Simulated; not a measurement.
# Pb6Au2Cs2, PBEsol with spin-orbit coupling: a self-consistent calculation at fixed positions

Program: an electronic-structure code (development build), plane waves with its own PAW datasets. The cell is a known structure type with other elements put in, at an estimated volume. It was generated, and needn't be a real material.

## Input

Lengths are in Å, energies in eV and positions fractional. Keys for the starting density, mixing and convergence are left out.

```yaml
crystal:
  lattice:
    - [0.0, 7.322148, 0.0]
    - [3.202093, -3.661074, 5.557564]
    - [5.41101, 3.661074, -5.557564]
  atoms:
    - { symbol: Pb, position: [0.2923, 0.2137, 0.6291] }
    - { symbol: Pb, position: [0.7077, 0.7863, 0.3709] }
    - { symbol: Au, position: [0.0, 0.0, 0.0] }
    - { symbol: Cs, position: [0.7662, 0.278, 0.7456] }
    - { symbol: Cs, position: [0.2338, 0.722, 0.2544] }
    - { symbol: Au, position: [0.5, 0.5, 0.5] }
    - { symbol: Pb, position: [0.2797, 0.2502, 0.1638] }
    - { symbol: Pb, position: [0.1933, 0.7498, 0.8362] }
    - { symbol: Pb, position: [0.7203, 0.7498, 0.8362] }
    - { symbol: Pb, position: [0.8067, 0.2502, 0.1638] }
kpoints:
  mp_grid: { grid: [3, 3, 3], shift: [0.0, 0.0, 0.0] }
magnetization:
  noncollinear: true
  spin_orbit: true
scf:
  occupations: { method: fermi_dirac, width: 0.0107 }
hamiltonian:
  pseudopotentials: { kind: paw_fr }
  xc: pbesol
basis:
  ecutwfc: 420
```

## Result

- Free energy: -108017.9658 eV per cell, -10801.7966 eV per atom (its zero depends on the PAW datasets)
- Energy extrapolated to zero smearing: -108017.9635 eV per cell
- Valence electrons: 140
- k-points at the start of the run: 27 (the crystal's symmetry wasn't imposed)
- Spin: spinor wavefunctions, with every site's spin moment under 0.01 μB

Electrons near each atom are the smooth valence density's integral over a sphere (radii in Å: Pb 1.40, Au 1.40, Cs 1.40). The spheres may overlap, only waves up to 11 Å⁻¹ are summed, and the values aren't ionic charges.

| Atom | Electrons |
|---|---|
| Pb 1 | 12.23 |
| Pb 2 | 12.23 |
| Au 3 | 18.37 |
| Cs 4 | 6.71 |
| Cs 5 | 6.71 |
| Au 6 | 18.24 |
| Pb 7 | 12.15 |
| Pb 8 | 12.15 |
| Pb 9 | 12.15 |
| Pb 10 | 12.15 |

Long-wave Fourier components of the smooth valence density, as its integral over the cell times exp(-iG·r), in electrons:

| h k l | d, Å | Re | Im |
|---|---|---|---|
| 0 0 1 | 7.463 | 8.11 | 0.00 |
| 0 1 0 | 6.171 | 2.94 | 0.00 |
| 1 0 0 | 6.115 | -1.05 | 0.00 |
| 1 -1 1 | 6.115 | -1.05 | 0.00 |
| 0 1 -1 | 5.558 | 39.8 | 0.00 |
| 1 -1 0 | 5.533 | 41.2 | 0.00 |
| 1 0 1 | 5.533 | 41.2 | 0.00 |
| 0 1 1 | 4.224 | 16.0 | 0.00 |
| 1 0 -1 | 4.198 | 31.2 | 0.00 |
| 1 -1 2 | 4.198 | 31.2 | 0.00 |
| 0 0 2 | 3.732 | 0.95 | 0.00 |
| 1 -2 1 | 3.692 | 16.6 | 0.00 |
| 1 1 0 | 3.692 | 16.6 | 0.00 |
| 0 1 -2 | 3.666 | 50.9 | 0.00 |

This state isn't known to be the ground state.
